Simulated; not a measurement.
# Ba2Ag2Ga2Li4Sn2Zn2, r2SCAN: a self-consistent calculation at fixed positions

Program: an electronic-structure code (development build), plane waves with its own PAW datasets. The cell is a stack of two films. It was generated, and needn't be a real material.

## Input

Lengths are in Å, energies in eV and positions fractional. Keys for the starting density, mixing and convergence are left out.

```yaml
crystal:
  lattice:
    - [4.679214, 0.036773, 0.0526]
    - [-2.371453, -4.000032, -0.099286]
    - [0.189132, 0.30303, 17.159416]
  atoms:
    - { symbol: Ba, position: [0.417546, 0.203912, 0.059031] }
    - { symbol: Ba, position: [0.424878, 0.235145, 0.323512] }
    - { symbol: Ag, position: [0.086962, 0.516409, 0.184683] }
    - { symbol: Ag, position: [0.865547, 0.934101, 0.447652] }
    - { symbol: Ga, position: [0.041177, 0.49462, 0.443315] }
    - { symbol: Ga, position: [0.806474, 0.865271, 0.184649] }
    - { symbol: Li, position: [0.308931, 0.195019, 0.720092] }
    - { symbol: Li, position: [0.958627, 0.515197, 0.970558] }
    - { symbol: Li, position: [0.937937, 0.514588, 0.599566] }
    - { symbol: Li, position: [0.598452, 0.844702, 0.841282] }
    - { symbol: Sn, position: [0.607568, 0.805224, 0.65773] }
    - { symbol: Sn, position: [0.303534, 0.159091, 0.890465] }
    - { symbol: Zn, position: [0.246078, 0.120476, 0.548605] }
    - { symbol: Zn, position: [0.924716, 0.481032, 0.780469] }
kpoints:
  mp_grid: { grid: [5, 5, 1], shift: [0.0, 0.5, 0.5] }
magnetization:
  spin_polarized: false
scf:
  occupations: { method: fermi_dirac, width: 0.0429 }
  lower_state_search: "off"
hamiltonian:
  pseudopotentials: { kind: paw }
  xc: r2scan
basis:
  ecutwfc: 500
```

## Result

- Free energy: -54266.7604 eV per cell, -3876.1972 eV per atom (its zero depends on the PAW datasets)
- Energy extrapolated to zero smearing: -54266.7360 eV per cell
- Valence electrons: 148
- k-points at the start of the run: 13
- Spin: not polarised

Electrons near each atom are the smooth valence density's integral over a sphere (radii in Å: Ba 1.40, Ag 1.40, Ga 1.40, Li 1.40, Sn 1.40, Zn 1.40). The spheres may overlap, only waves up to 11 Å⁻¹ are summed, and the values aren't ionic charges.

| Atom | Electrons |
|---|---|
| Ba 1 | 7.49 |
| Ba 2 | 7.40 |
| Ag 3 | 18.15 |
| Ag 4 | 18.33 |
| Ga 5 | 12.11 |
| Ga 6 | 11.98 |
| Li 7 | 2.73 |
| Li 8 | 2.61 |
| Li 9 | 2.75 |
| Li 10 | 2.70 |
| Sn 11 | 12.18 |
| Sn 12 | 12.35 |
| Zn 13 | 11.20 |
| Zn 14 | 10.96 |

Long-wave Fourier components of the smooth valence density, as its integral over the cell times exp(-iG·r), in electrons:

| h k l | d, Å | Re | Im |
|---|---|---|---|
| 0 0 1 | 17.148 | -16.9 | -8.54 |
| 0 0 2 | 8.574 | -0.18 | -3.63 |
| 0 0 3 | 5.716 | -36.2 | -5.86 |
| 0 0 4 | 4.287 | -4.02 | 36.3 |
| 1 -1 0 | 4.060 | 8.12 | -0.24 |
| 1 0 0 | 4.006 | 26.4 | -2.35 |
| 1 -1 1 | 3.984 | -1.60 | -10.8 |
| 0 1 0 | 3.979 | 1.33 | -1.83 |
| 1 -1 -1 | 3.918 | -19.5 | -11.4 |
| 0 1 -1 | 3.907 | -16.0 | -12.6 |
| 1 0 1 | 3.902 | -10.3 | -25.0 |
| 1 0 -1 | 3.901 | -12.9 | 8.47 |
| 0 1 1 | 3.846 | -5.99 | -3.40 |
| 1 -1 2 | 3.723 | 27.1 | -7.17 |

This state isn't known to be the ground state.
